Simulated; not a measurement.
# Sc3Ag3Sn3, PBE: a self-consistent calculation at fixed positions

Program: an electronic-structure code (development build), plane waves with its own PAW datasets. The cell is strained, with displaced atoms. It was generated, and needn't be a real material.

## Input

Lengths are in Å, energies in eV and positions fractional. Keys for the starting density, mixing and convergence are left out.

```yaml
crystal:
  lattice:
    - [3.364316, 5.792312, 0.107365]
    - [-3.671184, 5.969482, -0.108847]
    - [0.132469, -0.000524, 4.20866]
  atoms:
    - { symbol: Sc, position: [0.576849, 0.43088, 0.494961] }
    - { symbol: Sc, position: [0.464687, 0.997772, 0.497955] }
    - { symbol: Sc, position: [0.005113, 0.581542, 0.498287] }
    - { symbol: Ag, position: [0.259541, 0.762464, 0.006809] }
    - { symbol: Ag, position: [0.75595, 0.992598, 0.965688] }
    - { symbol: Ag, position: [0.006762, 0.236729, 0.016002] }
    - { symbol: Sn, position: [0.65562, 0.682423, 0.984905] }
    - { symbol: Sn, position: [0.329779, 0.327019, 0.010455] }
    - { symbol: Sn, position: [0.993054, 0.010035, 0.47326] }
kpoints:
  mp_grid: { grid: [3, 3, 4], shift: [0.5, 0.0, 0.0] }
magnetization:
  spin_polarized: false
scf:
  occupations: { method: fermi_dirac }
  lower_state_search: "off"
hamiltonian:
  pseudopotentials: { kind: paw }
  xc: pbe
basis:
  ecutwfc: 420
```

## Result

- Free energy: -47254.1926 eV per cell, -5250.4658 eV per atom (its zero depends on the PAW datasets)
- Energy extrapolated to zero smearing: -47254.1579 eV per cell
- Valence electrons: 132
- k-points at the start of the run: 19
- Spin: not polarised

Electrons near each atom are the smooth valence density's integral over a sphere (radii in Å: Sc 1.40, Ag 1.40, Sn 1.40). The spheres may overlap, only waves up to 11 Å⁻¹ are summed, and the values aren't ionic charges.

| Atom | Electrons |
|---|---|
| Sc 1 | 9.53 |
| Sc 2 | 9.60 |
| Sc 3 | 9.54 |
| Ag 4 | 18.36 |
| Ag 5 | 18.42 |
| Ag 6 | 18.34 |
| Sn 7 | 12.71 |
| Sn 8 | 12.62 |
| Sn 9 | 12.61 |

Long-wave Fourier components of the smooth valence density, as the integral over the cell of the density times exp(-iG·r), in electrons:

| h k l | d, Å | Re | Im |
|---|---|---|---|
| 0 1 0 | 6.166 | 13.9 | 1.14 |
| 1 0 0 | 5.894 | 8.02 | 1.21 |
| 1 1 0 | 5.875 | 8.64 | -0.58 |
| 0 0 1 | 4.203 | 31.7 | -0.80 |
| 0 1 -1 | 3.562 | 6.66 | -0.50 |
| 1 0 1 | 3.511 | -3.81 | -6.08 |
| 1 -1 0 | 3.509 | 7.67 | 19.5 |
| 1 2 0 | 3.497 | 6.03 | 14.2 |
| 1 1 1 | 3.422 | -2.08 | -6.16 |
| 1 1 -1 | 3.415 | 4.31 | -1.38 |
| 0 1 1 | 3.389 | 1.79 | 2.23 |
| 2 1 0 | 3.348 | 5.10 | -14.9 |
| 1 0 -1 | 3.339 | 5.68 | -0.46 |
| 0 2 0 | 3.083 | -0.73 | 0.23 |

This state isn't known to be the ground state.
